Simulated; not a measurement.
# Li2Ti4O8, r2SCAN: a self-consistent calculation at fixed positions

Program: an electronic-structure code (development build), plane waves with its own PAW datasets. The cell is strained, with displaced atoms. It was generated, and needn't be a real material.

## Input

Lengths are in Å, energies in eV and positions fractional. Keys for the starting density, mixing and convergence are left out.

```yaml
crystal:
  lattice:
    - [0.017098, 4.311443, 4.275357]
    - [4.301415, -0.02433, 4.316785]
    - [4.251573, 4.303029, 0.025511]
  atoms:
    - { symbol: Li, position: [0.0142, 0.974211, 0.006599] }
    - { symbol: Li, position: [0.263279, 0.229733, 0.255017] }
    - { symbol: Ti, position: [0.61754, 0.626921, 0.623601] }
    - { symbol: Ti, position: [0.113894, 0.610776, 0.646083] }
    - { symbol: Ti, position: [0.621482, 0.609661, 0.13335] }
    - { symbol: Ti, position: [0.635751, 0.103313, 0.616895] }
    - { symbol: O, position: [0.380685, 0.396868, 0.387386] }
    - { symbol: O, position: [0.406866, 0.881088, 0.852376] }
    - { symbol: O, position: [0.393218, 0.392013, 0.830187] }
    - { symbol: O, position: [0.866333, 0.399931, 0.860807] }
    - { symbol: O, position: [0.82025, 0.404205, 0.394284] }
    - { symbol: O, position: [0.85278, 0.863849, 0.850471] }
    - { symbol: O, position: [0.40139, 0.822207, 0.380596] }
    - { symbol: O, position: [0.853427, 0.871961, 0.418847] }
kpoints:
  mp_grid: { grid: [4, 4, 4], shift: [0.0, 0.5, 0.5] }
magnetization:
  spin_polarized: false
scf:
  occupations: { method: fermi_dirac }
  lower_state_search: "off"
hamiltonian:
  pseudopotentials: { kind: paw }
  xc: r2scan
basis:
  ecutwfc: 500
```

## Result

- Free energy: -14998.3188 eV per cell, -1071.3085 eV per atom (its zero depends on the PAW datasets)
- Energy extrapolated to zero smearing: -14998.2234 eV per cell
- Valence electrons: 102
- k-points at the start of the run: 32
- Spin: not polarised

Electrons near each atom are the smooth valence density's integral over a sphere (radii in Å: Li 1.40, Ti 1.40, O 0.95). The spheres may overlap, only waves up to 11 Å⁻¹ are summed, and the values aren't ionic charges.

| Atom | Electrons |
|---|---|
| Li 1 | 3.11 |
| Li 2 | 2.96 |
| Ti 3 | 11.63 |
| Ti 4 | 11.54 |
| Ti 5 | 11.58 |
| Ti 6 | 11.82 |
| O 7 | 5.77 |
| O 8 | 5.76 |
| O 9 | 5.75 |
| O 10 | 5.74 |
| O 11 | 5.77 |
| O 12 | 5.78 |
| O 13 | 5.77 |
| O 14 | 5.80 |

Long-wave Fourier components of the smooth valence density, as its integral over the cell times exp(-iG·r), in electrons:

| h k l | d, Å | Re | Im |
|---|---|---|---|
| 0 1 0 | 4.998 | -14.9 | 14.9 |
| 1 1 1 | 4.961 | -14.0 | -16.3 |
| 1 0 0 | 4.934 | -15.6 | 15.7 |
| 0 0 1 | 4.921 | -15.5 | 15.5 |
| 1 0 1 | 4.319 | 1.55 | -0.17 |
| 1 1 0 | 4.283 | -0.59 | -0.10 |
| 0 1 1 | 4.268 | -0.69 | -0.14 |
| 1 -1 0 | 3.047 | 5.02 | 1.60 |
| 1 2 1 | 3.047 | 4.99 | -2.91 |
| 0 1 -1 | 3.047 | 4.49 | -1.51 |
| 2 1 1 | 3.036 | 5.02 | -2.05 |
| 1 1 2 | 3.024 | 4.98 | 0.01 |
| 1 0 -1 | 3.000 | 5.24 | -3.98 |
| 1 -1 1 | 2.612 | 6.56 | -13.3 |

This state isn't known to be the ground state.
